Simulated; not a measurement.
# Br3NLi6, a composed functional: a self-consistent calculation at fixed positions

Program: an electronic-structure code (development build), plane waves with its own PAW datasets. The cell is strained, with displaced atoms. It was generated, and needn't be a real material.

## Input

Lengths are in Å, energies in eV and positions fractional. Keys for the starting density, mixing and convergence are left out.

```yaml
crystal:
  lattice:
    - [-0.03964, 4.498983, 4.534387]
    - [4.481273, -0.078012, 4.57276]
    - [4.456612, 4.512694, -0.053351]
  atoms:
    - { symbol: Br, position: [0.99215, 0.008102, 0.013918] }
    - { symbol: Br, position: [0.782582, 0.746933, 0.718572] }
    - { symbol: Br, position: [0.262416, 0.248334, 0.234849] }
    - { symbol: "N", position: [0.509093, 0.497114, 0.511298] }
    - { symbol: Li, position: [0.301583, 0.692831, 0.324403] }
    - { symbol: Li, position: [0.282768, 0.678496, 0.704688] }
    - { symbol: Li, position: [0.692056, 0.300074, 0.687885] }
    - { symbol: Li, position: [0.712454, 0.317243, 0.310578] }
    - { symbol: Li, position: [0.310115, 0.318291, 0.676807] }
    - { symbol: Li, position: [0.662896, 0.687446, 0.32296] }
kpoints:
  mp_grid: { grid: [2, 2, 2], shift: [0, 0, 0] }
magnetization:
  spin_polarized: false
scf:
  occupations: { method: fermi_dirac, width: 0.0242 }
hamiltonian:
  pseudopotentials: { kind: paw }
  xc:
    exchange: pbe
    correlation: pbe
    exx: { coeff: 0.485, omega: 0.311 }
basis:
  ecutwfc: 420
```

## Result

The hybrid ran on the mesh above. Its free energy and density were then corrected to a 4×4×4 mesh, by adding the change that a PBE run showed between the two meshes.

- Free energy: -9982.4265 eV per cell, -998.2427 eV per atom (its zero depends on the PAW datasets)
- Valence electrons: 44
- k-points at the start of the run: 8
- Spin: not polarised

Electrons near each atom are the smooth valence density's integral over a sphere (radii in Å: Br 1.40, N 1.02, Li 1.40). The spheres may overlap, only waves up to 11 Å⁻¹ are summed, and the values aren't ionic charges.

| Atom | Electrons |
|---|---|
| Br 1 | 6.14 |
| Br 2 | 6.09 |
| Br 3 | 6.09 |
| N 4 | 5.23 |
| Li 5 | 3.22 |
| Li 6 | 3.46 |
| Li 7 | 3.65 |
| Li 8 | 3.46 |
| Li 9 | 3.36 |
| Li 10 | 3.87 |

Long-wave Fourier components of the smooth valence density, as its integral over the cell times exp(-iG·r), in electrons:

| h k l | d, Å | Re | Im |
|---|---|---|---|
| 0 1 0 | 5.293 | -5.10 | -0.41 |
| 0 0 1 | 5.255 | -5.76 | -0.05 |
| 1 0 0 | 5.235 | -3.65 | 0.24 |
| 1 1 1 | 5.174 | -6.01 | -0.01 |
| 1 1 0 | 4.580 | 5.98 | 1.18 |
| 1 0 1 | 4.544 | 5.57 | -0.57 |
| 0 1 1 | 4.488 | 5.71 | -2.54 |
| 0 1 -1 | 3.259 | 12.8 | -0.29 |
| 1 -1 0 | 3.216 | 11.7 | -0.62 |
| 1 0 -1 | 3.211 | 11.9 | -1.53 |
| 1 2 1 | 3.200 | 12.9 | -0.63 |
| 2 1 1 | 3.193 | 12.2 | -2.04 |
| 1 1 2 | 3.171 | 12.4 | 0.26 |
| 1 2 0 | 2.771 | -1.31 | -0.02 |

This state isn't known to be the ground state.
